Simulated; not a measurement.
# Sn2, r2SCAN: a self-consistent calculation at fixed positions

Program: an electronic-structure code (development build), plane waves with its own PAW datasets. The cell is a known structure type with other elements put in, at an estimated volume. It was generated, and needn't be a real material.

## Input

Lengths are in Å, energies in eV and positions fractional. Keys for the starting density, mixing and convergence are left out.

```yaml
crystal:
  lattice:
    - [0.0, 3.274503, 3.274503]
    - [3.274503, 0.0, 3.274503]
    - [3.274503, 3.274503, 0.0]
  atoms:
    - { symbol: Sn, position: [0.125, 0.125, 0.125] }
    - { symbol: Sn, position: [0.875, 0.875, 0.875] }
kpoints:
  mp_grid: { grid: [5, 5, 5], shift: [0.0, 0.0, 0.0] }
magnetization:
  spin_polarized: false
scf:
  occupations: { method: gaussian, width: 0.0349 }
  lower_state_search: "off"
hamiltonian:
  pseudopotentials: { kind: paw }
  xc: r2scan
basis:
  ecutwfc: 500
```

## Result

- Free energy: -12077.2046 eV per cell, -6038.6023 eV per atom (its zero depends on the PAW datasets)
- Energy extrapolated to zero smearing: -12077.2043 eV per cell
- Valence electrons: 28
- k-points at the start of the run: 10
- Spin: not polarised

Electrons near each atom are the smooth valence density's integral over a sphere (radii in Å: Sn 1.40). The spheres may overlap, only waves up to 11 Å⁻¹ are summed, and the values aren't ionic charges.

| Atom | Electrons |
|---|---|
| Sn 1 | 12.29 |
| Sn 2 | 12.29 |

Long-wave Fourier components of the smooth valence density, as its integral over the cell times exp(-iG·r), in electrons:

| h k l | d, Å | Re | Im |
|---|---|---|---|
| 0 1 0 | 3.781 | 13.7 | 0.00 |
| 1 0 0 | 3.781 | 13.7 | 0.00 |
| 1 1 1 | 3.781 | -13.7 | 0.00 |
| 0 0 1 | 3.781 | 13.7 | 0.00 |
| 1 -1 0 | 2.315 | 12.5 | 0.00 |
| 0 1 -1 | 2.315 | 12.5 | 0.00 |
| 1 0 -1 | 2.315 | 12.5 | 0.00 |
| 1 1 2 | 2.315 | -12.5 | 0.00 |
| 1 2 1 | 2.315 | -12.5 | 0.00 |
| 2 1 1 | 2.315 | -12.5 | 0.00 |
| 1 -1 1 | 1.975 | 7.16 | 0.00 |
| 1 -1 -1 | 1.975 | 7.16 | 0.00 |
| 2 2 1 | 1.975 | -7.16 | 0.00 |
| 0 1 2 | 1.975 | -7.16 | 0.00 |

This state isn't known to be the ground state.
